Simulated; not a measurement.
# K2TeBr6, PBE: a self-consistent calculation at fixed positions

Program: an electronic-structure code (development build), plane waves with its own PAW datasets. The cell is strained, with displaced atoms. It was generated, and needn't be a real material.

## Input

Lengths are in Å, energies in eV and positions fractional. Keys for the starting density, mixing and convergence are left out.

```yaml
crystal:
  lattice:
    - [-0.033363, 5.416598, 5.305669]
    - [5.377469, -0.062756, 5.335062]
    - [5.365086, 5.433608, -0.050373]
  atoms:
    - { symbol: K, position: [0.247767, 0.245026, 0.251553] }
    - { symbol: K, position: [0.74285, 0.752659, 0.753584] }
    - { symbol: Te, position: [0.00186, 0.989293, 0.997144] }
    - { symbol: Br, position: [0.758594, 0.238759, 0.25133] }
    - { symbol: Br, position: [0.251279, 0.754467, 0.245459] }
    - { symbol: Br, position: [0.244821, 0.747136, 0.756256] }
    - { symbol: Br, position: [0.748996, 0.253785, 0.749615] }
    - { symbol: Br, position: [0.257028, 0.235107, 0.745864] }
    - { symbol: Br, position: [0.748953, 0.75381, 0.248311] }
kpoints:
  mp_grid: { grid: [3, 3, 3], shift: [0.0, 0.0, 0.0] }
magnetization:
  spin_polarized: false
scf:
  occupations: { method: fermi_dirac }
  lower_state_search: "off"
hamiltonian:
  pseudopotentials: { kind: paw }
  xc: pbe
basis:
  ecutwfc: 420
```

## Result

- Free energy: -26763.6451 eV per cell, -2973.7383 eV per atom (its zero depends on the PAW datasets)
- Energy extrapolated to zero smearing: -26763.6451 eV per cell
- Valence electrons: 76
- k-points at the start of the run: 14
- Spin: not polarised

Electrons near each atom are the smooth valence density's integral over a sphere (radii in Å: K 1.40, Te 1.40, Br 1.40). The spheres may overlap, only waves up to 11 Å⁻¹ are summed, and the values aren't ionic charges.

| Atom | Electrons |
|---|---|
| K 1 | 7.77 |
| K 2 | 7.77 |
| Te 3 | 13.89 |
| Br 4 | 6.06 |
| Br 5 | 6.05 |
| Br 6 | 6.08 |
| Br 7 | 6.04 |
| Br 8 | 6.06 |
| Br 9 | 6.08 |

Long-wave Fourier components of the smooth valence density, as its integral over the cell times exp(-iG·r), in electrons:

| h k l | d, Å | Re | Im |
|---|---|---|---|
| 0 1 0 | 6.271 | 15.0 | 0.88 |
| 0 0 1 | 6.252 | 13.9 | 0.23 |
| 1 0 0 | 6.226 | 13.5 | -0.15 |
| 1 1 1 | 6.175 | 13.8 | 0.94 |
| 1 0 1 | 5.456 | 9.50 | -0.65 |
| 0 1 1 | 5.388 | 9.39 | 1.47 |
| 1 1 0 | 5.345 | 9.40 | 0.09 |
| 1 -1 0 | 3.850 | 14.7 | -0.79 |
| 0 1 -1 | 3.847 | 14.7 | 1.59 |
| 1 1 2 | 3.817 | 14.6 | 1.57 |
| 1 0 -1 | 3.802 | 14.7 | 0.29 |
| 2 1 1 | 3.790 | 14.6 | 1.25 |
| 1 2 1 | 3.787 | 14.6 | 0.57 |
| 1 -1 1 | 3.300 | 10.4 | -0.68 |

This state isn't known to be the ground state.
